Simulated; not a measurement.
# Na2Eu2As2Se8, r2SCAN: a self-consistent calculation at fixed positions

Program: an electronic-structure code (development build), plane waves with its own PAW datasets. The cell is a known structure type with other elements put in, at an estimated volume. It was generated, and needn't be a real material.

## Input

Lengths are in Å, energies in eV and positions fractional. Keys for the starting density, mixing and convergence are left out.

```yaml
crystal:
  lattice:
    - [-10.379343, 0.0, 0.0]
    - [0.0, -5.170726, 3.510665]
    - [0.0, 5.170726, 3.510665]
  atoms:
    - { symbol: Na, position: [0.75, 0.7772, 0.4094] }
    - { symbol: Na, position: [0.25, 0.4094, 0.7772] }
    - { symbol: Eu, position: [0.5, 0.03778, 0.03778] }
    - { symbol: Eu, position: [0.0, 0.03778, 0.03778] }
    - { symbol: As, position: [0.25, 0.78297, 0.34903] }
    - { symbol: As, position: [0.75, 0.34903, 0.78297] }
    - { symbol: Se, position: [0.4285, 0.5986, 0.1728] }
    - { symbol: Se, position: [0.5715, 0.1728, 0.5986] }
    - { symbol: Se, position: [0.0715, 0.5986, 0.1728] }
    - { symbol: Se, position: [0.9285, 0.1728, 0.5986] }
    - { symbol: Se, position: [0.25, 0.8603, 0.7297] }
    - { symbol: Se, position: [0.75, 0.7297, 0.8603] }
    - { symbol: Se, position: [0.75, 0.3113, 0.1275] }
    - { symbol: Se, position: [0.25, 0.1275, 0.3113] }
kpoints:
  mp_grid: { grid: [2, 3, 3], shift: [0.0, 0.0, 0.0] }
magnetization:
  spin_polarized: false
scf:
  occupations: { method: methfessel_paxton, width: 0.0281 }
hamiltonian:
  pseudopotentials: { kind: paw }
  xc: r2scan
basis:
  ecutwfc: 500
```

## Result

- Free energy: -74090.2114 eV per cell, -5292.1580 eV per atom (its zero depends on the PAW datasets)
- Energy extrapolated to zero smearing: -74090.2110 eV per cell
- Valence electrons: 210
- k-points at the start of the run: 10 (the crystal's symmetry wasn't imposed)
- Spin: not polarised

Electrons near each atom are the smooth valence density's integral over a sphere (radii in Å: Na 1.40, Eu 1.40, As 1.40, Se 1.40). The spheres may overlap, only waves up to 11 Å⁻¹ are summed, and the values aren't ionic charges.

| Atom | Electrons |
|---|---|
| Na 1 | 8.25 |
| Na 2 | 8.25 |
| Eu 3 | 14.65 |
| Eu 4 | 14.65 |
| As 5 | 14.62 |
| As 6 | 14.62 |
| Se 7 | 15.14 |
| Se 8 | 15.14 |
| Se 9 | 15.14 |
| Se 10 | 15.14 |
| Se 11 | 15.19 |
| Se 12 | 15.19 |
| Se 13 | 15.23 |
| Se 14 | 15.23 |

Long-wave Fourier components of the smooth valence density, as its integral over the cell times exp(-iG·r), in electrons:

| h k l | d, Å | Re | Im |
|---|---|---|---|
| 0 0 1 | 5.809 | 18.8 | -7.82 |
| 0 1 0 | 5.809 | 18.8 | -7.82 |
| 2 0 0 | 5.190 | -35.1 | 0.00 |
| 0 1 -1 | 5.171 | -26.4 | 0.00 |
| 1 0 1 | 5.069 | -28.1 | 12.0 |
| 1 0 -1 | 5.069 | 28.1 | 12.0 |
| 1 1 0 | 5.069 | 28.1 | -12.0 |
| 1 -1 0 | 5.069 | -28.1 | -12.0 |
| 1 1 -1 | 4.628 | -4.07 | 0.00 |
| 1 -1 1 | 4.628 | 4.08 | 0.00 |
| 2 0 1 | 3.870 | 15.8 | -16.8 |
| 2 0 -1 | 3.870 | 15.8 | 16.8 |
| 2 1 0 | 3.870 | 15.8 | -16.8 |
| 2 -1 0 | 3.870 | 15.8 | 16.8 |

This state isn't known to be the ground state.
